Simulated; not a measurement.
# CaMg2PAs, r2SCAN with spin-orbit coupling: a self-consistent calculation at fixed positions

Program: an electronic-structure code (development build), plane waves with its own PAW datasets. The cell is a crystal's, with a point defect. It was generated, and needn't be a real material.

## Input

Lengths are in Å, energies in eV and positions fractional. Keys for the starting density, mixing and convergence are left out.

```yaml
crystal:
  lattice:
    - [2.049335, 3.605483, -0.068672]
    - [-2.268407, 3.731964, -0.054198]
    - [-0.023779, -0.116542, 6.740816]
  atoms:
    - { symbol: Ca, position: [0.94963, 0.99864, 0.00396] }
    - { symbol: Mg, position: [0.388051, 0.35525, 0.703694] }
    - { symbol: Mg, position: [0.693836, 0.642849, 0.349462] }
    - { symbol: P, position: [0.34032, 0.237925, 0.261102] }
    - { symbol: As, position: [0.648962, 0.635798, 0.788112] }
kpoints:
  mp_grid: { grid: [5, 5, 3], shift: [0.0, 0.0, 0.0] }
magnetization:
  noncollinear: true
  spin_orbit: true
scf:
  occupations: { method: fermi_dirac }
hamiltonian:
  pseudopotentials: { kind: paw_fr }
  xc: r2scan
basis:
  ecutwfc: 500
```

## Result

- Free energy: -11297.4249 eV per cell, -2259.4850 eV per atom (its zero depends on the PAW datasets)
- Energy extrapolated to zero smearing: -11297.4248 eV per cell
- Valence electrons: 50
- k-points at the start of the run: 38
- Spin: spinor wavefunctions, with every site's spin moment under 0.01 μB

Electrons near each atom are the smooth valence density's integral over a sphere (radii in Å: Ca 1.40, Mg 1.40, P 1.39, As 1.40). The spheres may overlap, only waves up to 11 Å⁻¹ are summed, and the values aren't ionic charges.

| Atom | Electrons |
|---|---|
| Ca 1 | 8.56 |
| Mg 2 | 9.37 |
| Mg 3 | 9.04 |
| P 4 | 4.63 |
| As 5 | 14.51 |

Long-wave Fourier components of the smooth valence density, as its integral over the cell times exp(-iG·r), in electrons:

| h k l | d, Å | Re | Im |
|---|---|---|---|
| 0 0 1 | 6.738 | 3.67 | 10.3 |
| 0 1 0 | 3.816 | -10.4 | 5.94 |
| 1 1 0 | 3.662 | -2.94 | -6.83 |
| 1 0 0 | 3.623 | -10.5 | 11.2 |
| 0 0 2 | 3.369 | -14.5 | 8.07 |
| 0 1 -1 | 3.336 | 8.44 | 8.44 |
| 0 1 1 | 3.306 | 8.29 | -7.47 |
| 1 1 -1 | 3.265 | 8.34 | -1.46 |
| 1 0 -1 | 3.224 | 7.38 | 9.80 |
| 1 1 1 | 3.172 | 6.54 | 3.27 |
| 1 0 1 | 3.159 | 7.22 | -7.01 |
| 0 1 -2 | 2.539 | 25.3 | 2.47 |
| 1 1 -2 | 2.523 | -4.38 | 9.38 |
| 0 1 2 | 2.513 | 3.91 | -6.70 |

This state isn't known to be the ground state.
